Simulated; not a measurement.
# ZrGaNi, a composed functional: a self-consistent calculation at fixed positions

Program: an electronic-structure code (development build), plane waves with its own PAW datasets. The cell is a crystal's, with a point defect. It was generated, and needn't be a real material.

## Input

Lengths are in Å, energies in eV and positions fractional. Keys for the starting density, mixing and convergence are left out.

```yaml
crystal:
  lattice:
    - [-0.018858, 3.016848, 3.081639]
    - [2.998949, -0.003427, 3.066208]
    - [3.026511, 3.02898, -0.030989]
  atoms:
    - { symbol: Zr, position: [0.524651, 0.506062, 0.484845] }
    - { symbol: Ga, position: [0.998507, 0.001388, 0.01827] }
    - { symbol: Ni, position: [0.72628, 0.740621, 0.762368] }
kpoints:
  mp_grid: { grid: [3, 3, 3], shift: [0, 0, 0] }
magnetization:
  spin_polarized: false
scf:
  occupations: { method: fermi_dirac, width: 0.108 }
hamiltonian:
  pseudopotentials: { kind: paw }
  xc:
    exchange: pbe
    correlation: pbe
    exx: { coeff: 0.499, omega: 0.15 }
basis:
  ecutwfc: 420
```

## Result

The hybrid ran on the mesh above. Its free energy and density were then corrected to a 5×5×5 mesh, by adding the change that a PBE run showed between the two meshes.

- Free energy: -13809.4660 eV per cell, -4603.1553 eV per atom (its zero depends on the PAW datasets)
- Valence electrons: 43
- k-points at the start of the run: 14
- Spin: not polarised

Electrons near each atom are the smooth valence density's integral over a sphere (radii in Å: Zr 1.40, Ga 1.40, Ni 1.38). The spheres may overlap, only waves up to 11 Å⁻¹ are summed, and the values aren't ionic charges.

| Atom | Electrons |
|---|---|
| Zr 1 | 9.83 |
| Ga 2 | 12.08 |
| Ni 3 | 18.03 |

Long-wave Fourier components of the smooth valence density, as the integral over the cell of the density times exp(-iG·r), in electrons:

| h k l | d, Å | Re | Im |
|---|---|---|---|
| 0 0 1 | 3.543 | 4.14 | 12.9 |
| 1 0 0 | 3.524 | 0.86 | 15.7 |
| 0 1 0 | 3.501 | 2.16 | 14.9 |
| 1 1 1 | 3.496 | 4.96 | -15.1 |
| 1 1 0 | 3.089 | 1.49 | -4.02 |
| 1 0 1 | 3.025 | 1.09 | -2.30 |
| 0 1 1 | 3.022 | 1.02 | -0.55 |
| 1 0 -1 | 2.177 | 21.8 | 2.52 |
| 0 1 -1 | 2.167 | 21.9 | 1.82 |
| 2 1 1 | 2.156 | 21.6 | 1.40 |
| 1 2 1 | 2.144 | 21.8 | 0.71 |
| 1 1 2 | 2.141 | 21.8 | -1.09 |
| 1 -1 0 | 2.135 | 21.8 | 0.70 |
| 1 1 -1 | 1.866 | 1.08 | 11.0 |

This state isn't known to be the ground state. Spin polarisation was switched off, and a magnetic state may lie much lower.
